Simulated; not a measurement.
# PbTe4Ag2Rb2, PBEsol: a self-consistent calculation at fixed positions

Program: an electronic-structure code (development build), plane waves with its own PAW datasets. The cell is a known structure type with other elements put in, at an estimated volume, with no exact symmetry. It was generated, and needn't be a real material.

## Input

Lengths are in Å, energies in eV and positions fractional. Keys for the starting density, mixing and convergence are left out.

```yaml
crystal:
  lattice:
    - [6.2909895, 0.09051076, 0.01897925]
    - [3.04004741, -7.95077341, -0.00042842]
    - [-0.01900863, -0.00852694, -6.47703664]
  atoms:
    - { symbol: Pb, position: [0.995915, 0.996273, 0.991437] }
    - { symbol: Te, position: [0.14108, 0.215706, 0.242996] }
    - { symbol: Te, position: [0.861929, 0.77963, 0.242741] }
    - { symbol: Te, position: [0.34577, 0.782805, 0.756623] }
    - { symbol: Te, position: [0.649837, 0.220317, 0.758627] }
    - { symbol: Ag, position: [0.001417, 0.002744, 0.498826] }
    - { symbol: Ag, position: [0.48612, 0.006356, 0.007712] }
    - { symbol: Rb, position: [0.499419, 0.50262, 0.262344] }
    - { symbol: Rb, position: [0.98916, 0.499307, 0.754148] }
kpoints:
  mp_grid: { grid: [3, 3, 3], shift: [0.5, 0.5, 0.0] }
magnetization:
  spin_polarized: false
scf:
  occupations: { method: gaussian, width: 0.043 }
  lower_state_search: "off"
hamiltonian:
  pseudopotentials: { kind: paw }
  xc: pbesol
basis:
  ecutwfc: 420
```

## Result

- Free energy: -60842.1688 eV per cell, -6760.2410 eV per atom (its zero depends on the PAW datasets)
- Energy extrapolated to zero smearing: -60842.1688 eV per cell
- Valence electrons: 134
- k-points at the start of the run: 14
- Spin: not polarised

Electrons near each atom are the smooth valence density's integral over a sphere (radii in Å: Pb 1.40, Te 1.40, Ag 1.40, Rb 1.40). The spheres may overlap, only waves up to 11 Å⁻¹ are summed, and the values aren't ionic charges.

| Atom | Electrons |
|---|---|
| Pb 1 | 12.10 |
| Te 2 | 14.14 |
| Te 3 | 14.12 |
| Te 4 | 14.13 |
| Te 5 | 14.13 |
| Ag 6 | 18.03 |
| Ag 7 | 18.05 |
| Rb 8 | 7.44 |
| Rb 9 | 7.44 |

Long-wave Fourier components of the smooth valence density, as its integral over the cell times exp(-iG·r), in electrons:

| h k l | d, Å | Re | Im |
|---|---|---|---|
| 0 1 0 | 7.994 | 44.3 | -0.60 |
| 0 0 1 | 6.477 | 14.1 | -0.32 |
| 1 0 0 | 5.908 | 13.2 | -1.27 |
| 1 1 0 | 5.798 | 13.1 | -1.28 |
| 0 1 1 | 5.038 | 11.5 | -0.72 |
| 0 1 -1 | 5.026 | 11.1 | 0.20 |
| 1 0 -1 | 4.379 | -19.8 | 15.8 |
| 1 0 1 | 4.351 | -20.6 | -17.4 |
| 1 1 -1 | 4.330 | -21.5 | -21.0 |
| 1 1 1 | 4.310 | -21.2 | 21.5 |
| 1 -1 0 | 4.122 | 8.75 | -3.03 |
| 1 2 0 | 4.012 | 8.18 | -0.01 |
| 0 2 0 | 3.997 | 7.45 | -1.60 |
| 1 -1 -1 | 3.487 | -20.0 | 44.7 |

This state isn't known to be the ground state.
